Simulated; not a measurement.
# BrW, PBE: a self-consistent calculation at fixed positions

Program: an electronic-structure code (development build), plane waves with its own PAW datasets. The cell is a known structure type with other elements put in, then strained and with its atoms displaced. It was generated, and needn't be a real material.

## Input

Lengths are in Å, energies in eV and positions fractional. Keys for the starting density, mixing and convergence are left out.

```yaml
crystal:
  lattice:
    - [-0.040495, 2.876633, 2.922566]
    - [2.850944, -0.031188, 2.913259]
    - [2.816691, 2.833073, 0.003065]
  atoms:
    - { symbol: Br, position: [0.567411, 0.439975, 0.531107] }
    - { symbol: W, position: [0.01773, 0.001079, 0.999144] }
kpoints:
  mp_grid: { grid: [5, 5, 6], shift: [0.5, 0.0, 0.0] }
magnetization:
  spin_polarized: false
scf:
  occupations: { method: fermi_dirac }
  lower_state_search: "off"
hamiltonian:
  pseudopotentials: { kind: paw }
  xc: pbe
basis:
  ecutwfc: 420
```

## Result

- Free energy: -13162.9410 eV per cell, -6581.4705 eV per atom (its zero depends on the PAW datasets)
- Energy extrapolated to zero smearing: -13162.8576 eV per cell
- Valence electrons: 21
- k-points at the start of the run: 76
- Spin: not polarised

Electrons near each atom are the smooth valence density's integral over a sphere (radii in Å: Br 1.40, W 1.40). The spheres may overlap, only waves up to 11 Å⁻¹ are summed, and the values aren't ionic charges.

| Atom | Electrons |
|---|---|
| Br 1 | 6.13 |
| W 2 | 12.03 |

Long-wave Fourier components of the smooth valence density, as its integral over the cell times exp(-iG·r), in electrons:

| h k l | d, Å | Re | Im |
|---|---|---|---|
| 1 0 0 | 3.362 | 5.13 | 0.49 |
| 0 1 0 | 3.347 | 5.09 | -1.32 |
| 1 1 1 | 3.298 | 4.88 | -0.12 |
| 0 0 1 | 3.294 | 4.89 | 0.70 |
| 1 1 0 | 2.916 | 9.56 | -0.95 |
| 1 0 1 | 2.870 | 8.92 | -2.16 |
| 0 1 1 | 2.853 | 9.27 | 0.43 |
| 1 -1 0 | 2.050 | 4.75 | -1.04 |
| 2 1 1 | 2.050 | 4.77 | -1.46 |
| 1 0 -1 | 2.042 | 4.94 | -0.67 |
| 0 1 -1 | 2.041 | 4.86 | 0.39 |
| 1 2 1 | 2.037 | 4.92 | -0.39 |
| 1 1 2 | 1.998 | 4.64 | -0.74 |
| 2 1 0 | 1.760 | 2.69 | -0.50 |

This state isn't known to be the ground state.
